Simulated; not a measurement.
# K2H2F4, r2SCAN: a self-consistent calculation at fixed positions

Program: an electronic-structure code (development build), plane waves with its own PAW datasets. The cell is disordered. It was generated, and needn't be a real material.

## Input

Lengths are in Å, energies in eV and positions fractional. Keys for the starting density, mixing and convergence are left out.

```yaml
crystal:
  lattice:
    - [3.861992, 0.187995, -0.728804]
    - [-0.25467, 5.010787, -0.057571]
    - [-0.251084, 0.104502, 5.77941]
  atoms:
    - { symbol: K, position: [0.861882, 0.646427, 0.785821] }
    - { symbol: K, position: [0.595083, 0.137865, 0.156835] }
    - { symbol: H, position: [0.015948, 0.115794, 0.881803] }
    - { symbol: H, position: [0.255753, 0.547774, 0.175548] }
    - { symbol: F, position: [0.628841, 0.118876, 0.6173] }
    - { symbol: F, position: [0.394191, 0.726208, 0.385435] }
    - { symbol: F, position: [0.339202, 0.30543, 0.718439] }
    - { symbol: F, position: [0.035908, 0.092695, 0.573229] }
kpoints:
  mp_grid: { grid: [5, 4, 3], shift: [0.5, 0.0, 0.0] }
magnetization:
  spin_polarized: false
scf:
  occupations: { method: methfessel_paxton, width: 0.0636 }
  lower_state_search: "off"
hamiltonian:
  pseudopotentials: { kind: paw }
  xc: r2scan
total_charge: -1
basis:
  ecutwfc: 500
```

## Result

- Free energy: -6342.8687 eV per cell, -792.8586 eV per atom (its zero depends on the PAW datasets)
- Energy extrapolated to zero smearing: -6342.8687 eV per cell
- Valence electrons: 49
- k-points at the start of the run: 31
- Spin: not polarised

Electrons near each atom are the smooth valence density's integral over a sphere (radii in Å: K 1.40, H 0.66, F 0.96). The spheres may overlap, only waves up to 11 Å⁻¹ are summed, and the values aren't ionic charges.

| Atom | Electrons |
|---|---|
| K 1 | 7.92 |
| K 2 | 7.93 |
| H 3 | 0.58 |
| H 4 | 0.54 |
| F 5 | 6.67 |
| F 6 | 6.66 |
| F 7 | 6.74 |
| F 8 | 6.71 |

Long-wave Fourier components of the smooth valence density, as its integral over the cell times exp(-iG·r), in electrons:

| h k l | d, Å | Re | Im |
|---|---|---|---|
| 0 0 1 | 5.635 | -10.2 | 10.2 |
| 0 1 0 | 5.017 | 7.08 | -7.73 |
| 1 0 0 | 3.832 | -6.47 | 1.18 |
| 0 1 1 | 3.764 | 0.59 | -1.49 |
| 0 1 -1 | 3.731 | -10.9 | 2.66 |
| 1 0 -1 | 3.567 | 2.91 | -3.92 |
| 1 1 0 | 3.049 | -0.50 | 7.52 |
| 1 -1 0 | 3.042 | -1.02 | 0.69 |
| 1 -1 -1 | 2.913 | -8.62 | -17.6 |
| 1 1 -1 | 2.902 | -2.71 | 12.6 |
| 1 0 1 | 2.880 | -0.79 | 10.3 |
| 0 0 2 | 2.817 | -6.71 | -8.16 |
| 1 0 -2 | 2.564 | -0.89 | -2.30 |
| 0 2 0 | 2.509 | -7.32 | -16.5 |

This state isn't known to be the ground state.
